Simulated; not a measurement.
# Eu2CdF6Na, PBE: a self-consistent calculation at fixed positions

Program: an electronic-structure code (development build), plane waves with its own PAW datasets. The cell is a known structure type with other elements put in, at an estimated volume. It was generated, and needn't be a real material.

## Input

Lengths are in Å, energies in eV and positions fractional. Keys for the starting density, mixing and convergence are left out.

```yaml
crystal:
  lattice:
    - [0.0, 4.207503, 4.207503]
    - [4.207503, 0.0, 4.207503]
    - [4.207503, 4.207503, 0.0]
  atoms:
    - { symbol: Eu, position: [0.25, 0.25, 0.25] }
    - { symbol: Eu, position: [0.75, 0.75, 0.75] }
    - { symbol: Cd, position: [0.0, 0.0, 0.0] }
    - { symbol: F, position: [0.7658, 0.2342, 0.2342] }
    - { symbol: F, position: [0.2342, 0.7658, 0.2342] }
    - { symbol: F, position: [0.2342, 0.7658, 0.7658] }
    - { symbol: F, position: [0.7658, 0.2342, 0.7658] }
    - { symbol: F, position: [0.2342, 0.2342, 0.7658] }
    - { symbol: F, position: [0.7658, 0.7658, 0.2342] }
    - { symbol: Na, position: [0.5, 0.5, 0.5] }
kpoints:
  mp_grid: { grid: [4, 4, 4], shift: [0.0, 0.0, 0.0] }
magnetization:
  spin_polarized: false
scf:
  occupations: { method: fermi_dirac }
  lower_state_search: "off"
hamiltonian:
  pseudopotentials: { kind: paw }
  xc: pbe
basis:
  ecutwfc: 420
```

## Result

- Free energy: -32116.2281 eV per cell, -3211.6228 eV per atom (its zero depends on the PAW datasets)
- Energy extrapolated to zero smearing: -32115.3650 eV per cell
- Valence electrons: 105
- k-points at the start of the run: 8
- Spin: not polarised

Electrons near each atom are the smooth valence density's integral over a sphere (radii in Å: Eu 1.40, Cd 1.40, F 0.96, Na 1.40). The spheres may overlap, only waves up to 11 Å⁻¹ are summed, and the values aren't ionic charges.

| Atom | Electrons |
|---|---|
| Eu 1 | 14.74 |
| Eu 2 | 14.74 |
| Cd 3 | 19.90 |
| F 4 | 6.75 |
| F 5 | 6.75 |
| F 6 | 6.75 |
| F 7 | 6.75 |
| F 8 | 6.75 |
| F 9 | 6.75 |
| Na 10 | 8.60 |

Long-wave Fourier components of the smooth valence density, as its integral over the cell times exp(-iG·r), in electrons:

| h k l | d, Å | Re | Im |
|---|---|---|---|
| 0 0 1 | 4.858 | 12.9 | 0.00 |
| 0 1 0 | 4.858 | 12.9 | 0.00 |
| 1 0 0 | 4.858 | 12.9 | 0.00 |
| 1 1 1 | 4.858 | 12.9 | 0.00 |
| 0 1 1 | 4.207 | 11.7 | 0.00 |
| 1 0 1 | 4.207 | 11.7 | 0.00 |
| 1 1 0 | 4.207 | 11.7 | 0.00 |
| 0 1 -1 | 2.975 | 29.0 | 0.00 |
| 1 0 -1 | 2.975 | 29.0 | 0.00 |
| 1 1 2 | 2.975 | 29.0 | 0.00 |
| 1 2 1 | 2.975 | 29.0 | 0.00 |
| 1 -1 0 | 2.975 | 29.0 | 0.00 |
| 2 1 1 | 2.975 | 29.0 | 0.00 |
| 0 1 2 | 2.537 | 4.84 | 0.00 |

This state isn't known to be the ground state.
